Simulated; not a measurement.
# Ag3Sb3Au3, a composed functional: a self-consistent calculation at fixed positions

Program: an electronic-structure code (development build), plane waves with its own PAW datasets. The cell is a known structure type with other elements put in, at an estimated volume, with no exact symmetry. It was generated, and needn't be a real material.

## Input

Lengths are in Å, energies in eV and positions fractional. Keys for the starting density, mixing and convergence are left out.

```yaml
crystal:
  lattice:
    - [3.68357438, 6.15235322, 0.02656547]
    - [-3.49532933, 6.04367031, 0.01163259]
    - [0.00880675, 0.01300622, 4.41410106]
  atoms:
    - { symbol: Ag, position: [0.18108, 0.824777, 0.552523] }
    - { symbol: Ag, position: [0.725151, 0.005154, 0.506879] }
    - { symbol: Ag, position: [0.007049, 0.266698, 0.486154] }
    - { symbol: Sb, position: [0.966141, 0.975032, 0.004379] }
    - { symbol: Sb, position: [0.364577, 0.312932, 0.455403] }
    - { symbol: Sb, position: [0.703363, 0.626056, 0.471886] }
    - { symbol: Au, position: [0.598263, 0.436657, 0.043319] }
    - { symbol: Au, position: [0.407325, 0.001678, 0.912692] }
    - { symbol: Au, position: [0.99505, 0.568396, 0.01901] }
kpoints:
  mp_grid: { grid: [3, 3, 4], shift: [0.5, 0.0, 0.0] }
magnetization:
  spin_polarized: false
scf:
  occupations: { method: fermi_dirac }
  lower_state_search: "off"
hamiltonian:
  pseudopotentials: { kind: paw }
  xc: { exchange: pbe, correlation: lda }
basis:
  ecutwfc: 420
```

## Result

- Free energy: -82281.5209 eV per cell, -9142.3912 eV per atom (its zero depends on the PAW datasets)
- Energy extrapolated to zero smearing: -82281.4613 eV per cell
- Valence electrons: 159
- k-points at the start of the run: 19
- Spin: not polarised

Electrons near each atom are the smooth valence density's integral over a sphere (radii in Å: Ag 1.40, Sb 1.40, Au 1.40). The spheres may overlap, only waves up to 11 Å⁻¹ are summed, and the values aren't ionic charges.

| Atom | Electrons |
|---|---|
| Ag 1 | 18.22 |
| Ag 2 | 18.33 |
| Ag 3 | 18.28 |
| Sb 4 | 13.30 |
| Sb 5 | 13.18 |
| Sb 6 | 13.29 |
| Au 7 | 17.85 |
| Au 8 | 17.78 |
| Au 9 | 17.86 |

Long-wave Fourier components of the smooth valence density, as its integral over the cell times exp(-iG·r), in electrons:

| h k l | d, Å | Re | Im |
|---|---|---|---|
| 1 0 0 | 6.269 | 11.0 | 7.00 |
| 0 1 0 | 6.104 | 7.71 | -2.70 |
| 1 1 0 | 6.096 | -0.65 | -1.88 |
| 0 0 1 | 4.414 | -14.1 | 0.91 |
| 1 0 1 | 3.620 | 4.13 | -1.53 |
| 1 0 -1 | 3.598 | -14.3 | 2.13 |
| 1 -1 0 | 3.588 | 0.25 | -15.5 |
| 1 1 1 | 3.585 | 2.71 | -1.23 |
| 2 1 0 | 3.583 | 1.18 | -2.81 |
| 0 1 -1 | 3.577 | -3.28 | -10.2 |
| 0 1 1 | 3.576 | -17.7 | 23.1 |
| 1 1 -1 | 3.565 | -3.36 | 1.68 |
| 1 2 0 | 3.491 | 4.78 | 18.7 |
| 2 0 0 | 3.134 | 12.7 | -6.83 |

This state isn't known to be the ground state.
